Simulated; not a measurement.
# Sn4S4, r2SCAN: a self-consistent calculation at fixed positions

Program: an electronic-structure code (development build), plane waves with its own PAW datasets. The cell matches entry 1011253 of the Crystallography Open Database, at 1.013 times its volume per atom.

## Input

Lengths are in Å, energies in eV and positions fractional. Keys for the starting density, mixing and convergence are left out.

```yaml
crystal:
  lattice:
    - [3.99747659, 0.0, 0.0]
    - [0.0, 4.34901348, 0.0]
    - [0.0, 0.0, 11.22909253]
  atoms:
    - { symbol: Sn, position: [0.25, 0.115, 0.118] }
    - { symbol: Sn, position: [0.25, 0.385, 0.618] }
    - { symbol: Sn, position: [0.75, 0.885, 0.882] }
    - { symbol: Sn, position: [0.75, 0.615, 0.382] }
    - { symbol: S, position: [0.75, 0.522, 0.15] }
    - { symbol: S, position: [0.75, 0.978, 0.65] }
    - { symbol: S, position: [0.25, 0.478, 0.85] }
    - { symbol: S, position: [0.25, 0.022, 0.35] }
kpoints:
  mp_grid: { grid: [5, 4, 2], shift: [0.5, 0.0, 0.5] }
magnetization:
  spin_polarized: false
scf:
  occupations: { method: cold, width: 0.1246 }
  lower_state_search: "off"
hamiltonian:
  pseudopotentials: { kind: paw }
  xc: r2scan
basis:
  ecutwfc: 500
```

## Result

- Free energy: -27781.6678 eV per cell, -3472.7085 eV per atom (its zero depends on the PAW datasets)
- Energy extrapolated to zero smearing: -27781.6678 eV per cell
- Valence electrons: 80
- k-points at the start of the run: 9
- Spin: not polarised

Electrons near each atom are the smooth valence density's integral over a sphere (radii in Å: Sn 1.40, S 1.32). The spheres may overlap, only waves up to 11 Å⁻¹ are summed, and the values aren't ionic charges.

| Atom | Electrons |
|---|---|
| Sn 1 | 12.06 |
| Sn 2 | 12.06 |
| Sn 3 | 12.06 |
| Sn 4 | 12.06 |
| S 5 | 5.31 |
| S 6 | 5.31 |
| S 7 | 5.31 |
| S 8 | 5.31 |

Long-wave Fourier components of the smooth valence density, as its integral over the cell times exp(-iG·r), in electrons:

| h k l | d, Å | Re | Im |
|---|---|---|---|
| 0 0 2 | 5.614 | -1.70 | 0.00 |
| 0 1 1 | 4.056 | 13.2 | 0.00 |
| 0 1 -1 | 4.056 | 13.2 | 0.00 |
| 0 1 2 | 3.438 | -21.9 | 0.00 |
| 0 1 -2 | 3.438 | 21.9 | 0.00 |
| 1 0 2 | 3.256 | -23.0 | 0.00 |
| 1 0 -2 | 3.256 | 23.0 | 0.00 |
| 1 1 0 | 2.943 | -22.3 | 0.00 |
| 1 -1 0 | 2.943 | 22.3 | 0.00 |
| 1 1 1 | 2.847 | -23.5 | 0.00 |
| 1 1 -1 | 2.847 | 23.5 | 0.00 |
| 1 -1 1 | 2.847 | -23.5 | 0.00 |
| 1 -1 -1 | 2.847 | 23.5 | 0.00 |
| 0 1 3 | 2.837 | -4.86 | 0.00 |

This state isn't known to be the ground state.
